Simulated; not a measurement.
# V2F4, PBE: a self-consistent calculation at fixed positions

Program: an electronic-structure code (development build), plane waves with its own PAW datasets. The cell is a known structure type with other elements put in, at an estimated volume. It was generated, and needn't be a real material.

## Input

Lengths are in Å, energies in eV and positions fractional. Keys for the starting density, mixing and convergence are left out.

```yaml
crystal:
  lattice:
    - [4.89969321, 0.0, 0.0]
    - [0.0, 4.89969321, 0.0]
    - [0.0, 0.0, 3.22082155]
  atoms:
    - { symbol: V, position: [0.0, 0.0, 0.0], spin: 3.0 }
    - { symbol: V, position: [0.5, 0.5, 0.5], spin: 3.0 }
    - { symbol: F, position: [0.304, 0.304, 0.0] }
    - { symbol: F, position: [0.696, 0.696, 0.0] }
    - { symbol: F, position: [0.804, 0.196, 0.5] }
    - { symbol: F, position: [0.196, 0.804, 0.5] }
kpoints:
  mp_grid: { grid: [4, 4, 6], shift: [0.0, 0.0, 0.0] }
magnetization:
  spin_polarized: true
scf:
  occupations: { method: gaussian, width: 0.0938 }
hamiltonian:
  pseudopotentials: { kind: paw }
  xc: pbe
basis:
  ecutwfc: 420
```

## Result

- Free energy: -9061.8594 eV per cell, -1510.3099 eV per atom (its zero depends on the PAW datasets)
- Energy extrapolated to zero smearing: -9061.8594 eV per cell
- Valence electrons: 54
- k-points at the start of the run: 24
- Spin: collinear
- Total spin moment of the cell: about 6.0 μB

Electrons near each atom are the smooth valence density's integral over a sphere (radii in Å: V 1.40, F 0.96). The spheres may overlap, only waves up to 11 Å⁻¹ are summed, and the values aren't ionic charges. The spin moments are the program's own, from other spheres that don't overlap.

| Atom | Electrons | Spin moment, μB |
|---|---|---|
| V 1 | 12.17 | 2.27 |
| V 2 | 12.17 | 2.27 |
| F 3 | 6.74 | 0.03 |
| F 4 | 6.74 | 0.03 |
| F 5 | 6.74 | 0.03 |
| F 6 | 6.74 | 0.03 |

Long-wave Fourier components of the smooth valence density, as its integral over the cell times exp(-iG·r), in electrons:

| h k l | d, Å | Re | Im |
|---|---|---|---|
| 1 1 0 | 3.465 | 20.8 | 0.00 |
| 1 -1 0 | 3.465 | 20.8 | 0.00 |
| 0 1 1 | 2.691 | 8.70 | 0.00 |
| 0 1 -1 | 2.691 | 8.70 | 0.00 |
| 1 0 1 | 2.691 | 8.70 | 0.00 |
| 1 0 -1 | 2.691 | 8.70 | 0.00 |
| 0 2 0 | 2.450 | -0.53 | 0.00 |
| 2 0 0 | 2.450 | -0.53 | 0.00 |
| 1 1 1 | 2.359 | -16.6 | 0.00 |
| 1 1 -1 | 2.359 | -16.6 | 0.00 |
| 1 -1 1 | 2.359 | 16.6 | 0.00 |
| 1 -1 -1 | 2.359 | 16.6 | 0.00 |
| 1 2 0 | 2.191 | 10.4 | 0.00 |
| 1 -2 0 | 2.191 | -10.4 | 0.00 |

This state isn't known to be the ground state.
